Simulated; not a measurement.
# Cs2InAgCl6, r2SCAN with spin-orbit coupling: a self-consistent calculation at fixed positions

Program: an electronic-structure code (development build), plane waves with its own PAW datasets. The cell matches entry 1546186 of the Crystallography Open Database, at 1.010 times its volume per atom.

## Input

Lengths are in Å, energies in eV and positions fractional. Keys for the starting density, mixing and convergence are left out.

```yaml
crystal:
  lattice:
    - [0.0, 5.2525, 5.2525]
    - [5.2525, 0.0, 5.2525]
    - [5.2525, 5.2525, 0.0]
  atoms:
    - { symbol: Cs, position: [0.25, 0.25, 0.25] }
    - { symbol: Cs, position: [0.75, 0.75, 0.75] }
    - { symbol: In, position: [0.0, 0.0, 0.0] }
    - { symbol: Ag, position: [0.5, 0.5, 0.5] }
    - { symbol: Cl, position: [0.76021, 0.23979, 0.23979] }
    - { symbol: Cl, position: [0.23979, 0.76021, 0.23979] }
    - { symbol: Cl, position: [0.23979, 0.76021, 0.76021] }
    - { symbol: Cl, position: [0.76021, 0.23979, 0.76021] }
    - { symbol: Cl, position: [0.23979, 0.23979, 0.76021] }
    - { symbol: Cl, position: [0.76021, 0.76021, 0.23979] }
kpoints:
  mp_grid: { grid: [3, 3, 3], shift: [0.0, 0.0, 0.0] }
magnetization:
  noncollinear: true
  spin_orbit: true
scf:
  occupations: { method: fermi_dirac }
hamiltonian:
  pseudopotentials: { kind: paw_fr }
  xc: r2scan
basis:
  ecutwfc: 500
```

## Result

- Free energy: -31060.4195 eV per cell, -3106.0419 eV per atom (its zero depends on the PAW datasets)
- Energy extrapolated to zero smearing: -31060.4194 eV per cell
- Valence electrons: 92
- k-points at the start of the run: 4
- Spin: spinor wavefunctions, with every site's spin moment under 0.01 μB

Electrons near each atom are the smooth valence density's integral over a sphere (radii in Å: Cs 1.40, In 1.40, Ag 1.40, Cl 1.28). The spheres may overlap, only waves up to 11 Å⁻¹ are summed, and the values aren't ionic charges.

| Atom | Electrons |
|---|---|
| Cs 1 | 6.67 |
| Cs 2 | 6.67 |
| In 3 | 11.36 |
| Ag 4 | 17.85 |
| Cl 5 | 6.25 |
| Cl 6 | 6.25 |
| Cl 7 | 6.25 |
| Cl 8 | 6.25 |
| Cl 9 | 6.25 |
| Cl 10 | 6.25 |

Long-wave Fourier components of the smooth valence density, as its integral over the cell times exp(-iG·r), in electrons:

| h k l | d, Å | Re | Im |
|---|---|---|---|
| 0 0 1 | 6.065 | -3.72 | 0.00 |
| 0 1 0 | 6.065 | -3.72 | 0.00 |
| 1 0 0 | 6.065 | -3.72 | 0.00 |
| 1 1 1 | 6.065 | -3.72 | 0.00 |
| 0 1 1 | 5.253 | 26.1 | 0.00 |
| 1 0 1 | 5.253 | 26.1 | 0.00 |
| 1 1 0 | 5.253 | 26.1 | 0.00 |
| 0 1 -1 | 3.714 | 22.6 | 0.00 |
| 1 0 -1 | 3.714 | 22.6 | 0.00 |
| 1 1 2 | 3.714 | 22.6 | 0.00 |
| 1 2 1 | 3.714 | 22.6 | 0.00 |
| 1 -1 0 | 3.714 | 22.6 | 0.00 |
| 2 1 1 | 3.714 | 22.6 | 0.00 |
| 1 2 2 | 3.167 | -5.84 | 0.00 |

This state isn't known to be the ground state.
